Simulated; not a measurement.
# Rh8Sb4, a composed functional: a self-consistent calculation at fixed positions

Program: an electronic-structure code (development build), plane waves with its own PAW datasets. The cell is a known structure type with other elements put in, at an estimated volume. It was generated, and needn't be a real material.

## Input

Lengths are in Å, energies in eV and positions fractional. Keys for the starting density, mixing and convergence are left out.

```yaml
crystal:
  lattice:
    - [5.19528119, 0.0, 0.0]
    - [0.0, 6.24840751, 0.0]
    - [0.0, 0.0, 5.77171794]
  atoms:
    - { symbol: Rh, position: [0.26, 0.43, 0.44] }
    - { symbol: Rh, position: [0.24, 0.07, 0.94] }
    - { symbol: Rh, position: [0.76, 0.07, 0.56] }
    - { symbol: Rh, position: [0.74, 0.43, 0.06] }
    - { symbol: Rh, position: [0.74, 0.57, 0.56] }
    - { symbol: Rh, position: [0.76, 0.93, 0.06] }
    - { symbol: Rh, position: [0.24, 0.93, 0.44] }
    - { symbol: Rh, position: [0.26, 0.57, 0.94] }
    - { symbol: Sb, position: [0.0, 0.178, 0.25] }
    - { symbol: Sb, position: [0.5, 0.322, 0.75] }
    - { symbol: Sb, position: [0.0, 0.822, 0.75] }
    - { symbol: Sb, position: [0.5, 0.678, 0.25] }
kpoints:
  mp_grid: { grid: [4, 3, 3], shift: [0.0, 0.5, 0.0] }
magnetization:
  spin_polarized: false
scf:
  occupations: { method: methfessel_paxton, width: 0.0728 }
  lower_state_search: "off"
hamiltonian:
  pseudopotentials: { kind: paw }
  xc: { exchange: r2scan, correlation: pbesol }
basis:
  ecutwfc: 500
```

## Result

- Free energy: -77408.8945 eV per cell, -6450.7412 eV per atom (its zero depends on the PAW datasets)
- Energy extrapolated to zero smearing: -77408.8941 eV per cell
- Valence electrons: 196
- k-points at the start of the run: 12
- Spin: not polarised

Electrons near each atom are the smooth valence density's integral over a sphere (radii in Å: Rh 1.40, Sb 1.40). The spheres may overlap, only waves up to 11 Å⁻¹ are summed, and the values aren't ionic charges.

| Atom | Electrons |
|---|---|
| Rh 1 | 16.95 |
| Rh 2 | 16.95 |
| Rh 3 | 16.95 |
| Rh 4 | 16.95 |
| Rh 5 | 16.95 |
| Rh 6 | 16.95 |
| Rh 7 | 16.95 |
| Rh 8 | 16.95 |
| Sb 9 | 14.49 |
| Sb 10 | 14.49 |
| Sb 11 | 14.49 |
| Sb 12 | 14.49 |

Long-wave Fourier components of the smooth valence density, as its integral over the cell times exp(-iG·r), in electrons:

| h k l | d, Å | Re | Im |
|---|---|---|---|
| 1 1 0 | 3.995 | 24.9 | 0.00 |
| 1 -1 0 | 3.995 | 24.9 | 0.00 |
| 1 1 1 | 3.285 | -33.2 | 0.00 |
| 1 1 -1 | 3.285 | 33.2 | 0.00 |
| 1 -1 1 | 3.285 | 33.2 | 0.00 |
| 1 -1 -1 | 3.285 | -33.2 | 0.00 |
| 0 2 0 | 3.124 | 34.2 | 0.00 |
| 0 0 2 | 2.886 | 26.5 | 0.00 |
| 0 2 1 | 2.748 | -3.29 | 0.00 |
| 0 2 -1 | 2.748 | 3.29 | 0.00 |
| 2 0 0 | 2.598 | -43.6 | 0.00 |
| 1 0 2 | 2.523 | 50.0 | 0.00 |
| 1 0 -2 | 2.523 | -50.0 | 0.00 |
| 1 2 1 | 2.429 | -50.1 | 0.00 |

This state isn't known to be the ground state.
